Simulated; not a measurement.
# B2Pd, PBE: a self-consistent calculation at fixed positions

Program: an electronic-structure code (development build), plane waves with its own PAW datasets. The cell is a known structure type with other elements put in, then strained and with its atoms displaced. It was generated, and needn't be a real material.

## Input

Lengths are in Å, energies in eV and positions fractional. Keys for the starting density, mixing and convergence are left out.

```yaml
crystal:
  lattice:
    - [2.78988, -0.048209, 0.042053]
    - [-1.43669, 2.479174, -0.032393]
    - [0.045418, -0.014175, 2.904924]
  atoms:
    - { symbol: B, position: [0.304386, 0.642136, 0.494048] }
    - { symbol: B, position: [0.682616, 0.333238, 0.511657] }
    - { symbol: Pd, position: [0.987797, 0.985446, 0.005256] }
kpoints:
  mp_grid: { grid: [7, 7, 6], shift: [0.5, 0.0, 0.5] }
magnetization:
  spin_polarized: false
scf:
  occupations: { method: fermi_dirac }
  lower_state_search: "off"
hamiltonian:
  pseudopotentials: { kind: paw }
  xc: pbe
basis:
  ecutwfc: 420
```

## Result

- Free energy: -7280.4907 eV per cell, -2426.8302 eV per atom (its zero depends on the PAW datasets)
- Energy extrapolated to zero smearing: -7280.4755 eV per cell
- Valence electrons: 24
- k-points at the start of the run: 147
- Spin: not polarised

Electrons near each atom are the smooth valence density's integral over a sphere (radii in Å: B 1.15, Pd 1.40). The spheres may overlap, only waves up to 11 Å⁻¹ are summed, and the values aren't ionic charges.

| Atom | Electrons |
|---|---|
| B 1 | 4.27 |
| B 2 | 4.27 |
| Pd 3 | 18.63 |

Long-wave Fourier components of the smooth valence density, as its integral over the cell times exp(-iG·r), in electrons:

| h k l | d, Å | Re | Im |
|---|---|---|---|
| 0 0 1 | 2.904 | 8.43 | -0.32 |
| 1 -1 0 | 2.460 | 8.46 | -0.10 |
| 0 1 0 | 2.454 | 8.38 | 0.79 |
| 1 0 0 | 2.389 | 8.68 | 0.69 |
| 1 -1 1 | 1.907 | 7.54 | -0.36 |
| 0 1 -1 | 1.882 | 7.24 | 0.89 |
| 0 1 1 | 1.866 | 7.25 | 0.42 |
| 1 0 1 | 1.865 | 6.85 | 0.30 |
| 1 -1 -1 | 1.849 | 7.03 | 0.11 |
| 1 0 -1 | 1.825 | 6.63 | 0.72 |
| 0 0 2 | 1.452 | 4.25 | -0.27 |
| 1 -2 0 | 1.432 | 3.75 | -0.40 |
| 2 -1 0 | 1.394 | 3.30 | 0.21 |
| 1 1 0 | 1.390 | 3.24 | 0.56 |

This state isn't known to be the ground state.
